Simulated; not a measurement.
# Mn2Ir2, a composed functional: a self-consistent calculation at fixed positions

Program: an electronic-structure code (development build), plane waves with its own PAW datasets. The cell is strained, with displaced atoms. It was generated, and needn't be a real material.

## Input

Lengths are in Å, energies in eV and positions fractional. Keys for the starting density, mixing and convergence are left out.

```yaml
crystal:
  lattice:
    - [3.775498, 0.003515, 0.011201]
    - [0.003515, 3.791197, -0.00229]
    - [0.010585, -0.002164, 3.581433]
  atoms:
    - { symbol: Mn, position: [0.96381, 0.510422, 0.477186] }
    - { symbol: Mn, position: [0.573041, 0.933156, 0.545457] }
    - { symbol: Ir, position: [0.051977, 0.030767, 0.984004] }
    - { symbol: Ir, position: [0.484252, 0.464759, 0.024381] }
kpoints:
  mp_grid: { grid: [5, 5, 5], shift: [0.5, 0.0, 0.0] }
magnetization:
  spin_polarized: false
scf:
  occupations: { method: fermi_dirac }
  lower_state_search: "off"
hamiltonian:
  pseudopotentials: { kind: paw }
  xc: { exchange: r2scan, correlation: pbe }
basis:
  ecutwfc: 500
```

## Result

- Free energy: -31698.8496 eV per cell, -7924.7124 eV per atom (its zero depends on the PAW datasets)
- Energy extrapolated to zero smearing: -31698.7789 eV per cell
- Valence electrons: 64
- k-points at the start of the run: 63
- Spin: not polarised

Electrons near each atom are the smooth valence density's integral over a sphere (radii in Å: Mn 1.40, Ir 1.40). The spheres may overlap, only waves up to 11 Å⁻¹ are summed, and the values aren't ionic charges.

| Atom | Electrons |
|---|---|
| Mn 1 | 15.19 |
| Mn 2 | 15.19 |
| Ir 3 | 16.44 |
| Ir 4 | 16.46 |

Long-wave Fourier components of the smooth valence density, as its integral over the cell times exp(-iG·r), in electrons:

| h k l | d, Å | Re | Im |
|---|---|---|---|
| 0 1 0 | 3.791 | -0.93 | 0.64 |
| 1 0 0 | 3.775 | 0.35 | 2.86 |
| 0 0 1 | 3.581 | 0.50 | 1.00 |
| 1 1 0 | 2.678 | -3.14 | -2.82 |
| 1 -1 0 | 2.673 | 2.10 | 2.41 |
| 1 0 1 | 2.606 | -2.09 | -11.3 |
| 0 1 -1 | 2.605 | 2.29 | -13.8 |
| 0 1 1 | 2.602 | 0.04 | -1.90 |
| 1 0 -1 | 2.591 | -0.61 | -8.07 |
| 1 1 1 | 2.148 | 27.4 | -1.69 |
| 1 -1 1 | 2.147 | 22.9 | -5.88 |
| 1 1 -1 | 2.141 | 26.5 | 1.30 |
| 1 -1 -1 | 2.137 | 26.9 | -4.53 |
| 0 2 0 | 1.896 | 21.0 | 4.56 |

This state isn't known to be the ground state.
